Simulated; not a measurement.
# Cl4Os, a composed functional: a self-consistent calculation at fixed positions

Program: an electronic-structure code (development build), plane waves with its own PAW datasets. The cell is a crystal's, with a point defect. It was generated, and needn't be a real material.

## Input

Lengths are in Å, energies in eV and positions fractional. Keys for the starting density, mixing and convergence are left out.

```yaml
crystal:
  lattice:
    - [3.986311, 4.18508, 0.128887]
    - [3.941098, -4.142023, -0.041236]
    - [-0.039354, -0.07274, -3.501347]
  atoms:
    - { symbol: Cl, position: [0.186397, 0.824217, 0.468904] }
    - { symbol: Cl, position: [0.801756, 0.185517, 0.534586] }
    - { symbol: Cl, position: [0.992157, 0.001458, 0.983743] }
    - { symbol: Os, position: [0.284356, 0.296498, 0.99888], spin: 2.0 }
    - { symbol: Cl, position: [0.702329, 0.697088, 0.003073] }
kpoints:
  mp_grid: { grid: [3, 3, 5], shift: [0, 0, 0] }
magnetization:
  spin_polarized: true
scf:
  occupations: { method: fermi_dirac, width: 0.0289 }
hamiltonian:
  pseudopotentials: { kind: paw }
  xc:
    exchange: pbe
    correlation: pbe
    exx: { coeff: 0.207, omega: 0.116 }
basis:
  ecutwfc: 420
```

## Result

- Free energy: -15697.2108 eV per cell, -3139.4422 eV per atom (its zero depends on the PAW datasets)
- Energy extrapolated to zero smearing: -15697.2097 eV per cell
- Valence electrons: 44
- k-points at the start of the run: 23
- Spin: collinear
- Total spin moment of the cell: about 3.2 μB

Electrons near each atom are the smooth valence density's integral over a sphere (radii in Å: Cl 1.28, Os 1.40). The spheres may overlap, only waves up to 11 Å⁻¹ are summed, and the values aren't ionic charges. The spin moments are the program's own, from other spheres that don't overlap.

| Atom | Electrons | Spin moment, μB |
|---|---|---|
| Cl 1 | 6.20 | -0.01 |
| Cl 2 | 6.20 | -0.02 |
| Cl 3 | 6.42 | -0.09 |
| Os 4 | 14.13 | 2.36 |
| Cl 5 | 6.19 | -0.04 |

Long-wave Fourier components of the smooth valence density, as its integral over the cell times exp(-iG·r), in electrons:

| h k l | d, Å | Re | Im |
|---|---|---|---|
| 1 0 0 | 5.769 | 5.09 | -6.90 |
| 0 1 0 | 5.710 | 4.69 | -7.27 |
| 1 -1 0 | 4.161 | 14.4 | 0.53 |
| 1 1 0 | 3.963 | 0.00 | 2.56 |
| 0 0 1 | 3.498 | 10.1 | 0.48 |
| 1 0 -1 | 3.052 | -0.77 | -5.74 |
| 0 1 1 | 3.000 | -1.77 | -4.97 |
| 0 1 -1 | 2.967 | -4.61 | -5.47 |
| 1 0 1 | 2.934 | -3.15 | -4.90 |
| 2 0 0 | 2.884 | -12.4 | 1.58 |
| 0 2 0 | 2.855 | -10.8 | 2.76 |
| 1 -1 -1 | 2.733 | 18.9 | 0.82 |
| 1 1 -1 | 2.652 | -11.8 | 1.72 |
| 2 -1 0 | 2.626 | -4.23 | -5.52 |

This state isn't known to be the ground state.
